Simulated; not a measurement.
# La2Sc2Br8, PBE: a self-consistent calculation at fixed positions

Program: an electronic-structure code (development build), plane waves with its own PAW datasets. The cell is a known structure type with other elements put in, at an estimated volume. It was generated, and needn't be a real material.

## Input

Lengths are in Å, energies in eV and positions fractional. Keys for the starting density, mixing and convergence are left out.

```yaml
crystal:
  lattice:
    - [5.090536, 0.0, 0.0]
    - [2.545268, -9.469754, 0.0]
    - [0.0, 0.0, -7.322388]
  atoms:
    - { symbol: La, position: [0.16834, 0.66332, 0.8212] }
    - { symbol: La, position: [0.83166, 0.33668, 0.3212] }
    - { symbol: Sc, position: [0.41532, 0.16936, 0.7826] }
    - { symbol: Sc, position: [0.58468, 0.83064, 0.2826] }
    - { symbol: Br, position: [0.30139, 0.39722, 0.5782] }
    - { symbol: Br, position: [0.69861, 0.60278, 0.0782] }
    - { symbol: Br, position: [0.33832, 0.32336, 0.0494] }
    - { symbol: Br, position: [0.66168, 0.67664, 0.5494] }
    - { symbol: Br, position: [0.46864, 0.06272, 0.4408] }
    - { symbol: Br, position: [0.53136, 0.93728, 0.9408] }
    - { symbol: Br, position: [0.91459, 0.17082, 0.75] }
    - { symbol: Br, position: [0.08541, 0.82918, 0.25] }
kpoints:
  mp_grid: { grid: [4, 2, 3], shift: [0.0, 0.5, 0.5] }
magnetization:
  spin_polarized: false
scf:
  occupations: { method: fermi_dirac }
  lower_state_search: "off"
hamiltonian:
  pseudopotentials: { kind: paw }
  xc: pbe
basis:
  ecutwfc: 420
```

## Result

- Free energy: -39053.1179 eV per cell, -3254.4265 eV per atom (its zero depends on the PAW datasets)
- Energy extrapolated to zero smearing: -39052.8051 eV per cell
- Valence electrons: 100
- k-points at the start of the run: 8
- Spin: not polarised

Electrons near each atom are the smooth valence density's integral over a sphere (radii in Å: La 1.40, Sc 1.40, Br 1.40). The spheres may overlap, only waves up to 11 Å⁻¹ are summed, and the values aren't ionic charges.

| Atom | Electrons |
|---|---|
| La 1 | 8.18 |
| La 2 | 8.18 |
| Sc 3 | 9.90 |
| Sc 4 | 9.90 |
| Br 5 | 6.18 |
| Br 6 | 6.18 |
| Br 7 | 6.19 |
| Br 8 | 6.19 |
| Br 9 | 6.20 |
| Br 10 | 6.20 |
| Br 11 | 6.20 |
| Br 12 | 6.20 |

Long-wave Fourier components of the smooth valence density, as its integral over the cell times exp(-iG·r), in electrons:

| h k l | d, Å | Re | Im |
|---|---|---|---|
| 0 1 0 | 9.470 | 1.97 | 0.00 |
| 0 1 1 | 5.793 | 11.8 | 2.98 |
| 0 1 -1 | 5.793 | -11.8 | 2.98 |
| 1 0 0 | 4.916 | -17.6 | 0.00 |
| 1 1 0 | 4.916 | -17.6 | 0.00 |
| 0 2 0 | 4.735 | -16.9 | 0.00 |
| 1 0 1 | 4.082 | 13.7 | -4.32 |
| 1 0 -1 | 4.082 | -13.7 | -4.32 |
| 1 1 1 | 4.082 | -13.7 | 4.32 |
| 1 1 -1 | 4.082 | 13.7 | 4.32 |
| 0 2 1 | 3.976 | 25.4 | -2.33 |
| 0 2 -1 | 3.976 | -25.4 | -2.33 |
| 1 2 0 | 3.963 | -3.24 | 0.00 |
| 1 -1 0 | 3.963 | -3.24 | 0.00 |

This state isn't known to be the ground state.
